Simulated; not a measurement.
# Co2O2, PBE: a self-consistent calculation at fixed positions

Program: an electronic-structure code (development build), plane waves with its own PAW datasets. The cell is a known structure type with other elements put in, at an estimated volume. It was generated, and needn't be a real material.

## Input

Lengths are in Å, energies in eV and positions fractional. Keys for the starting density, mixing and convergence are left out.

```yaml
crystal:
  lattice:
    - [2.15455242, 2.15455242, 0.0]
    - [-2.15455242, 2.15455242, 0.0]
    - [0.0, 0.0, 4.30910484]
  atoms:
    - { symbol: Co, position: [0.0, 0.0, 0.0], spin: 3.0 }
    - { symbol: Co, position: [0.5, 0.5, 0.5], spin: 3.0 }
    - { symbol: O, position: [0.0, 0.0, 0.5] }
    - { symbol: O, position: [0.5, 0.5, 0.0] }
kpoints:
  mp_grid: { grid: [6, 6, 4], shift: [0.5, 0.5, 0.0] }
magnetization:
  spin_polarized: true
scf:
  occupations: { method: fermi_dirac, width: 0.0272 }
hamiltonian:
  pseudopotentials: { kind: paw }
  xc: pbe
basis:
  ecutwfc: 420
```

## Result

- Free energy: -11384.1750 eV per cell, -2846.0438 eV per atom (its zero depends on the PAW datasets)
- Energy extrapolated to zero smearing: -11384.1686 eV per cell
- Valence electrons: 46
- k-points at the start of the run: 72 (the crystal's symmetry wasn't imposed)
- Spin: collinear
- Total spin moment of the cell: about 5.9 μB

Electrons near each atom are the smooth valence density's integral over a sphere (radii in Å: Co 1.39, O 0.95). The spheres may overlap, only waves up to 11 Å⁻¹ are summed, and the values aren't ionic charges. The spin moments are the program's own, from other spheres that don't overlap.

| Atom | Electrons | Spin moment, μB |
|---|---|---|
| Co 1 | 16.41 | 2.51 |
| Co 2 | 16.41 | 2.51 |
| O 3 | 5.71 | 0.31 |
| O 4 | 5.71 | 0.31 |

Long-wave Fourier components of the smooth valence density, as its integral over the cell times exp(-iG·r), in electrons:

| h k l | d, Å | Re | Im |
|---|---|---|---|
| 0 1 1 | 2.488 | 14.8 | 0.00 |
| 0 1 -1 | 2.488 | 14.8 | 0.00 |
| 1 0 1 | 2.488 | 14.8 | 0.00 |
| 1 0 -1 | 2.488 | 14.8 | 0.00 |
| 0 0 2 | 2.155 | 26.9 | 0.00 |
| 1 1 0 | 2.155 | 26.9 | 0.00 |
| 1 -1 0 | 2.155 | 26.9 | 0.00 |
| 1 1 1 | 1.927 | 0.06 | 0.00 |
| 1 1 -1 | 1.927 | -0.06 | 0.00 |
| 1 -1 1 | 1.927 | 0.06 | 0.00 |
| 1 -1 -1 | 1.927 | -0.06 | 0.00 |
| 1 0 2 | 1.759 | 0.06 | 0.00 |
| 1 0 -2 | 1.759 | -0.06 | 0.00 |
| 0 2 0 | 1.524 | 18.2 | 0.00 |

This state isn't known to be the ground state.
